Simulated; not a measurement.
# Ba2CaTeO6, Hartree-Fock: a self-consistent calculation at fixed positions

Program: an electronic-structure code (development build), plane waves with its own PAW datasets. The cell matches entry 2311579 of the Crystallography Open Database, at 1.002 times its volume per atom.

## Input

Lengths are in Å, energies in eV and positions fractional. Keys for the starting density, mixing and convergence are left out.

```yaml
crystal:
  lattice:
    - [0.0, 4.179952, 4.179952]
    - [4.179952, 0.0, 4.179952]
    - [4.179952, 4.179952, 0.0]
  atoms:
    - { symbol: Ba, position: [0.25, 0.25, 0.25] }
    - { symbol: Ba, position: [0.75, 0.75, 0.75] }
    - { symbol: Ca, position: [0.0, 0.0, 0.0] }
    - { symbol: Te, position: [0.5, 0.5, 0.5] }
    - { symbol: O, position: [0.731, 0.269, 0.269] }
    - { symbol: O, position: [0.269, 0.731, 0.269] }
    - { symbol: O, position: [0.269, 0.731, 0.731] }
    - { symbol: O, position: [0.731, 0.269, 0.731] }
    - { symbol: O, position: [0.269, 0.269, 0.731] }
    - { symbol: O, position: [0.731, 0.731, 0.269] }
kpoints:
  mp_grid: { grid: [2, 2, 2], shift: [0, 0, 0] }
magnetization:
  spin_polarized: false
scf:
  occupations: { method: fermi_dirac }
hamiltonian:
  pseudopotentials: { kind: paw }
  xc: hf
basis:
  ecutwfc: 420
```

## Result

The hybrid ran on the mesh above. Its free energy and density were then corrected to a 4×4×4 mesh, by adding the change that a PBE run showed between the two meshes.

- Free energy: -23847.3218 eV per cell, -2384.7322 eV per atom (its zero depends on the PAW datasets)
- Valence electrons: 82
- k-points at the start of the run: 3
- Spin: not polarised

Electrons near each atom are the smooth valence density's integral over a sphere (radii in Å: Ba 1.40, Ca 1.40, Te 1.40, O 0.95). The spheres may overlap, only waves up to 11 Å⁻¹ are summed, and the values aren't ionic charges.

| Atom | Electrons |
|---|---|
| Ba 1 | 7.29 |
| Ba 2 | 7.29 |
| Ca 3 | 8.70 |
| Te 4 | 15.19 |
| O 5 | 5.88 |
| O 6 | 5.88 |
| O 7 | 5.88 |
| O 8 | 5.88 |
| O 9 | 5.88 |
| O 10 | 5.88 |

Long-wave Fourier components of the smooth valence density, as its integral over the cell times exp(-iG·r), in electrons:

| h k l | d, Å | Re | Im |
|---|---|---|---|
| 0 0 1 | 4.827 | -8.56 | 0.00 |
| 0 1 0 | 4.827 | -8.56 | 0.00 |
| 1 0 0 | 4.827 | -8.56 | 0.00 |
| 1 1 1 | 4.827 | -8.56 | 0.00 |
| 0 1 1 | 4.180 | 18.6 | 0.00 |
| 1 0 1 | 4.180 | 18.6 | 0.00 |
| 1 1 0 | 4.180 | 18.6 | 0.00 |
| 0 1 -1 | 2.956 | 12.3 | 0.00 |
| 1 0 -1 | 2.956 | 12.3 | 0.00 |
| 1 1 2 | 2.956 | 12.3 | 0.00 |
| 1 -1 0 | 2.956 | 12.3 | 0.00 |
| 1 2 1 | 2.956 | 12.3 | 0.00 |
| 2 1 1 | 2.956 | 12.3 | 0.00 |
| 1 1 -1 | 2.521 | -2.04 | 0.00 |

This state isn't known to be the ground state.
